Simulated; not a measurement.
# V4CdYb, RPBE: a self-consistent calculation at fixed positions

Program: an electronic-structure code (development build), plane waves with its own PAW datasets. The cell is a known structure type with other elements put in, at an estimated volume. It was generated, and needn't be a real material.

## Input

Lengths are in Å, energies in eV and positions fractional. Keys for the starting density, mixing and convergence are left out.

```yaml
crystal:
  lattice:
    - [0.0, 3.61378343, 3.61378343]
    - [3.61378343, 0.0, 3.61378343]
    - [3.61378343, 3.61378343, 0.0]
  atoms:
    - { symbol: V, position: [0.37413, 0.37413, 0.37413] }
    - { symbol: V, position: [0.87761, 0.37413, 0.37413] }
    - { symbol: V, position: [0.37413, 0.37413, 0.87761] }
    - { symbol: V, position: [0.37413, 0.87761, 0.37413] }
    - { symbol: Cd, position: [0.0, 0.0, 0.0] }
    - { symbol: Yb, position: [0.75, 0.75, 0.75] }
kpoints:
  mp_grid: { grid: [4, 4, 4], shift: [0.0, 0.0, 0.0] }
magnetization:
  spin_polarized: false
scf:
  occupations: { method: fermi_dirac }
  lower_state_search: "off"
hamiltonian:
  pseudopotentials: { kind: paw }
  xc: rpbe
basis:
  ecutwfc: 420
```

## Result

- Free energy: -33734.5427 eV per cell, -5622.4238 eV per atom (its zero depends on the PAW datasets)
- Energy extrapolated to zero smearing: -33734.3602 eV per cell
- Valence electrons: 96
- k-points at the start of the run: 8
- Spin: not polarised

Electrons near each atom are the smooth valence density's integral over a sphere (radii in Å: V 1.40, Cd 1.40, Yb 1.40). The spheres may overlap, only waves up to 11 Å⁻¹ are summed, and the values aren't ionic charges.

| Atom | Electrons |
|---|---|
| V 1 | 12.49 |
| V 2 | 12.49 |
| V 3 | 12.49 |
| V 4 | 12.49 |
| Cd 5 | 19.00 |
| Yb 6 | 22.31 |

Long-wave Fourier components of the smooth valence density, as its integral over the cell times exp(-iG·r), in electrons:

| h k l | d, Å | Re | Im |
|---|---|---|---|
| 0 0 1 | 4.173 | 1.88 | 4.69 |
| 0 1 0 | 4.173 | 1.88 | 4.69 |
| 1 0 0 | 4.173 | 1.88 | 4.69 |
| 1 1 1 | 4.173 | 1.88 | -4.69 |
| 0 1 1 | 3.614 | -3.50 | 0.00 |
| 1 0 1 | 3.614 | -3.50 | 0.00 |
| 1 1 0 | 3.614 | -3.50 | 0.00 |
| 0 1 -1 | 2.555 | 26.8 | 0.00 |
| 1 0 -1 | 2.555 | 26.8 | 0.00 |
| 1 1 2 | 2.555 | 26.8 | 0.00 |
| 1 2 1 | 2.555 | 26.8 | 0.00 |
| 1 -1 0 | 2.555 | 26.8 | 0.00 |
| 2 1 1 | 2.555 | 26.8 | 0.00 |
| 0 1 2 | 2.179 | 19.0 | -21.6 |

This state isn't known to be the ground state.
